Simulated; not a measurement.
# O2, PBE: a self-consistent calculation at fixed positions

Program: an electronic-structure code (development build), plane waves with its own PAW datasets. The system is an isolated atom, molecule or cluster in a periodic box.

## Input

Lengths are in Å, energies in eV and positions fractional. Keys for the starting density, mixing and convergence are left out.

```yaml
crystal:
  lattice:
    - [9.359974, 0.0, 0.0]
    - [0.0, 6.75765, 0.0]
    - [0.0, 0.0, 5.924363]
  atoms:
    - { symbol: O, position: [0.890472, 0.94768, 0.199743] }
    - { symbol: O, position: [0.794061, 0.130688, 0.152897] }
kpoints:
  mp_grid: { grid: [1, 1, 1], shift: [0.0, 0.0, 0.0] }
magnetization:
  spin_polarized: false
scf:
  occupations: { method: fermi_dirac }
  lower_state_search: "off"
hamiltonian:
  pseudopotentials: { kind: paw }
  xc: pbe
basis:
  ecutwfc: 420
```

## Result

- Free energy: -1127.0943 eV per cell, -563.5471 eV per atom (its zero depends on the PAW datasets)
- Energy extrapolated to zero smearing: -1126.9556 eV per cell
- Valence electrons: 12
- k-points at the start of the run: 1
- Spin: not polarised

Electrons near each atom are the smooth valence density's integral over a sphere (radii in Å: O 0.95). The spheres may overlap, only waves up to 11 Å⁻¹ are summed, and the values aren't ionic charges.

| Atom | Electrons |
|---|---|
| O 1 | 5.21 |
| O 2 | 5.21 |

Long-wave Fourier components of the smooth valence density, as its integral over the cell times exp(-iG·r), in electrons:

| h k l | d, Å | Re | Im |
|---|---|---|---|
| 1 0 0 | 9.360 | 6.03 | 9.21 |
| 0 1 0 | 6.758 | 9.06 | -2.28 |
| 0 0 1 | 5.924 | 4.80 | -9.61 |
| 1 1 0 | 5.479 | 7.56 | 6.97 |
| 1 -1 0 | 5.479 | 2.25 | 6.48 |
| 1 0 1 | 5.006 | 9.35 | -1.10 |
| 1 0 -1 | 5.006 | -5.20 | 8.91 |
| 2 0 0 | 4.680 | -3.38 | 7.74 |
| 0 1 1 | 4.455 | 1.98 | -8.97 |
| 0 1 -1 | 4.455 | 4.95 | 5.76 |
| 1 1 1 | 4.022 | 9.00 | -3.42 |
| 1 1 -1 | 4.022 | -2.47 | 8.53 |
| 1 -1 1 | 4.022 | 5.03 | 0.66 |
| 1 -1 -1 | 4.022 | -5.08 | 5.19 |

This state isn't known to be the ground state.
